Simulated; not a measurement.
# Cu5Dy, r2SCAN: a self-consistent calculation at fixed positions

Program: an electronic-structure code (development build), plane waves with its own PAW datasets. The cell matches entry 1524135 of the Crystallography Open Database, at 0.973 times its volume per atom.

## Input

Lengths are in Å, energies in eV and positions fractional. Keys for the starting density, mixing and convergence are left out.

```yaml
crystal:
  lattice:
    - [0.0, 3.48095866, 3.48095866]
    - [3.48095866, 0.0, 3.48095866]
    - [3.48095866, 3.48095866, 0.0]
  atoms:
    - { symbol: Cu, position: [0.625, 0.625, 0.625], spin: 1.0 }
    - { symbol: Cu, position: [0.125, 0.625, 0.625], spin: 1.0 }
    - { symbol: Cu, position: [0.625, 0.625, 0.125], spin: 1.0 }
    - { symbol: Cu, position: [0.625, 0.125, 0.625], spin: 1.0 }
    - { symbol: Dy, position: [0.0, 0.0, 0.0], spin: 5.0 }
    - { symbol: Cu, position: [0.25, 0.25, 0.25], spin: 1.0 }
kpoints:
  mp_grid: { grid: [5, 5, 5], shift: [0.0, 0.0, 0.0] }
magnetization:
  spin_polarized: true
scf:
  occupations: { method: fermi_dirac }
hamiltonian:
  pseudopotentials: { kind: paw }
  xc: r2scan
basis:
  ecutwfc: 500
```

## Result

- Free energy: -43775.2306 eV per cell, -7295.8718 eV per atom (its zero depends on the PAW datasets)
- Energy extrapolated to zero smearing: -43775.1442 eV per cell
- Valence electrons: 115
- k-points at the start of the run: 63 (the crystal's symmetry wasn't imposed)
- Spin: collinear
- Total spin moment of the cell: about 5.2 μB

Electrons near each atom are the smooth valence density's integral over a sphere (radii in Å: Cu 1.40, Dy 1.40). The spheres may overlap, only waves up to 11 Å⁻¹ are summed, and the values aren't ionic charges. The spin moments are the program's own, from other spheres that don't overlap.

| Atom | Electrons | Spin moment, μB |
|---|---|---|
| Cu 1 | 18.88 | 0.03 |
| Cu 2 | 18.88 | 0.03 |
| Cu 3 | 18.88 | 0.03 |
| Cu 4 | 18.88 | 0.03 |
| Dy 5 | 17.70 | 4.91 |
| Cu 6 | 18.26 | 0.01 |

Long-wave Fourier components of the smooth valence density, as its integral over the cell times exp(-iG·r), in electrons:

| h k l | d, Å | Re | Im |
|---|---|---|---|
| 0 1 0 | 4.019 | -8.02 | 6.73 |
| 1 0 0 | 4.019 | -8.02 | 6.73 |
| 1 1 1 | 4.019 | -8.02 | -6.73 |
| 0 0 1 | 4.019 | -8.02 | 6.73 |
| 0 1 1 | 3.481 | -1.70 | 0.00 |
| 1 0 1 | 3.481 | -1.72 | 0.00 |
| 1 1 0 | 3.481 | -1.70 | 0.00 |
| 1 2 1 | 2.461 | 23.8 | 0.00 |
| 2 1 1 | 2.461 | 23.8 | 0.00 |
| 0 1 -1 | 2.461 | 23.8 | 0.00 |
| 1 0 -1 | 2.461 | 23.8 | 0.00 |
| 1 1 2 | 2.461 | 23.8 | 0.00 |
| 1 -1 0 | 2.461 | 23.8 | 0.00 |
| 0 1 2 | 2.099 | 25.7 | 28.4 |

This state isn't known to be the ground state. An open f shell has many self-consistent states, and a run often ends in a higher one.
